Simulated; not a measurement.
# AgZn, r2SCAN: a self-consistent calculation at fixed positions

Program: an electronic-structure code (development build), plane waves with its own PAW datasets. The cell is a crystal's, with a point defect. It was generated, and needn't be a real material.

## Input

Lengths are in Å, energies in eV and positions fractional. Keys for the starting density, mixing and convergence are left out.

```yaml
crystal:
  lattice:
    - [-2.024292, 3.80833, 1.939891]
    - [2.010003, -0.022523, 1.970648]
    - [1.979045, 1.877324, 0.008435]
  atoms:
    - { symbol: Ag, position: [0.976806, 0.016612, 0.985011] }
    - { symbol: Zn, position: [0.50456, 0.583844, 0.933952] }
kpoints:
  mp_grid: { grid: [4, 7, 8], shift: [0.0, 0.0, 0.0] }
magnetization:
  spin_polarized: false
scf:
  occupations: { method: cold, width: 0.2118 }
  lower_state_search: "off"
hamiltonian:
  pseudopotentials: { kind: paw }
  xc: r2scan
basis:
  ecutwfc: 500
```

## Result

- Free energy: -10929.5316 eV per cell, -5464.7658 eV per atom (its zero depends on the PAW datasets)
- Energy extrapolated to zero smearing: -10929.5311 eV per cell
- Valence electrons: 31
- k-points at the start of the run: 114
- Spin: not polarised

Electrons near each atom are the smooth valence density's integral over a sphere (radii in Å: Ag 1.40, Zn 1.40). The spheres may overlap, only waves up to 11 Å⁻¹ are summed, and the values aren't ionic charges.

| Atom | Electrons |
|---|---|
| Ag 1 | 18.31 |
| Zn 2 | 11.38 |

Long-wave Fourier components of the smooth valence density, as its integral over the cell times exp(-iG·r), in electrons:

| h k l | d, Å | Re | Im |
|---|---|---|---|
| 1 0 0 | 4.509 | 5.44 | 2.56 |
| 0 1 1 | 2.387 | 3.08 | 0.70 |
| 0 1 0 | 2.373 | 3.93 | 2.60 |
| 1 0 1 | 2.292 | 3.04 | -0.31 |
| 1 -1 0 | 2.278 | 15.7 | 5.79 |
| 2 0 0 | 2.254 | 16.2 | 2.38 |
| 1 1 1 | 2.243 | 16.4 | 0.33 |
| 0 0 1 | 2.231 | 15.9 | 3.70 |
| 1 -1 -1 | 1.998 | 14.6 | 1.82 |
| 1 1 0 | 1.959 | 13.4 | -2.97 |
| 2 0 1 | 1.896 | 12.9 | 5.05 |
| 2 -1 0 | 1.807 | 1.41 | 0.14 |
| 1 0 -1 | 1.796 | 1.85 | 2.87 |
| 2 1 1 | 1.766 | 1.00 | 2.89 |

This state isn't known to be the ground state.
